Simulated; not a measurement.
# Li2PbSiS4, a composed functional: a self-consistent calculation at fixed positions

Program: an electronic-structure code (development build), plane waves with its own PAW datasets. The cell matches entry 2022291 of the Crystallography Open Database, at 0.964 times its volume per atom.

## Input

Lengths are in Å, energies in eV and positions fractional. Keys for the starting density, mixing and convergence are left out.

```yaml
crystal:
  lattice:
    - [-3.19207164, 3.19207164, 3.82018132]
    - [3.19207164, -3.19207164, 3.82018132]
    - [3.19207164, 3.19207164, -3.82018132]
  atoms:
    - { symbol: Li, position: [0.75, 0.25, 0.5] }
    - { symbol: Li, position: [0.25, 0.75, 0.5] }
    - { symbol: Pb, position: [0.5, 0.5, 0.0] }
    - { symbol: Si, position: [0.0, 0.0, 0.0] }
    - { symbol: S, position: [0.34781, 0.34781, 0.38182] }
    - { symbol: S, position: [0.65219, 0.03401, 0.0] }
    - { symbol: S, position: [0.96599, 0.96599, 0.61818] }
    - { symbol: S, position: [0.03401, 0.65219, 0.0] }
kpoints:
  mp_grid: { grid: [4, 4, 4], shift: [0.0, 0.0, 0.0] }
magnetization:
  spin_polarized: false
scf:
  occupations: { method: gaussian, width: 0.2037 }
  lower_state_search: "off"
hamiltonian:
  pseudopotentials: { kind: paw }
  xc: { exchange: r2scan, correlation: pbe }
basis:
  ecutwfc: 500
```

## Result

- Free energy: -16601.1720 eV per cell, -2075.1465 eV per atom (its zero depends on the PAW datasets)
- Energy extrapolated to zero smearing: -16601.1720 eV per cell
- Valence electrons: 48
- k-points at the start of the run: 13
- Spin: not polarised

Electrons near each atom are the smooth valence density's integral over a sphere (radii in Å: Li 1.40, Pb 1.40, Si 1.40, S 1.32). The spheres may overlap, only waves up to 11 Å⁻¹ are summed, and the values aren't ionic charges.

| Atom | Electrons |
|---|---|
| Li 1 | 2.88 |
| Li 2 | 2.88 |
| Pb 3 | 11.76 |
| Si 4 | 4.25 |
| S 5 | 5.53 |
| S 6 | 5.53 |
| S 7 | 5.53 |
| S 8 | 5.53 |

Long-wave Fourier components of the smooth valence density, as its integral over the cell times exp(-iG·r), in electrons:

| h k l | d, Å | Re | Im |
|---|---|---|---|
| 0 1 0 | 4.899 | -4.63 | 0.00 |
| 0 1 -1 | 4.899 | -4.63 | 0.00 |
| 1 0 0 | 4.899 | -4.63 | 0.00 |
| 1 0 -1 | 4.899 | -4.63 | 0.00 |
| 0 0 1 | 4.514 | 9.98 | 0.00 |
| 1 -1 0 | 4.514 | 9.98 | 0.00 |
| 1 1 -1 | 3.820 | 0.78 | 0.00 |
| 1 -1 1 | 3.192 | 4.11 | 0.00 |
| 1 -1 -1 | 3.192 | 4.11 | 0.00 |
| 0 2 -1 | 2.916 | 11.3 | -8.20 |
| 1 1 0 | 2.916 | 11.3 | 8.20 |
| 1 1 -2 | 2.916 | 11.3 | 8.20 |
| 2 0 -1 | 2.916 | 11.3 | -8.20 |
| 1 -2 0 | 2.674 | -7.23 | 4.61 |

This state isn't known to be the ground state.
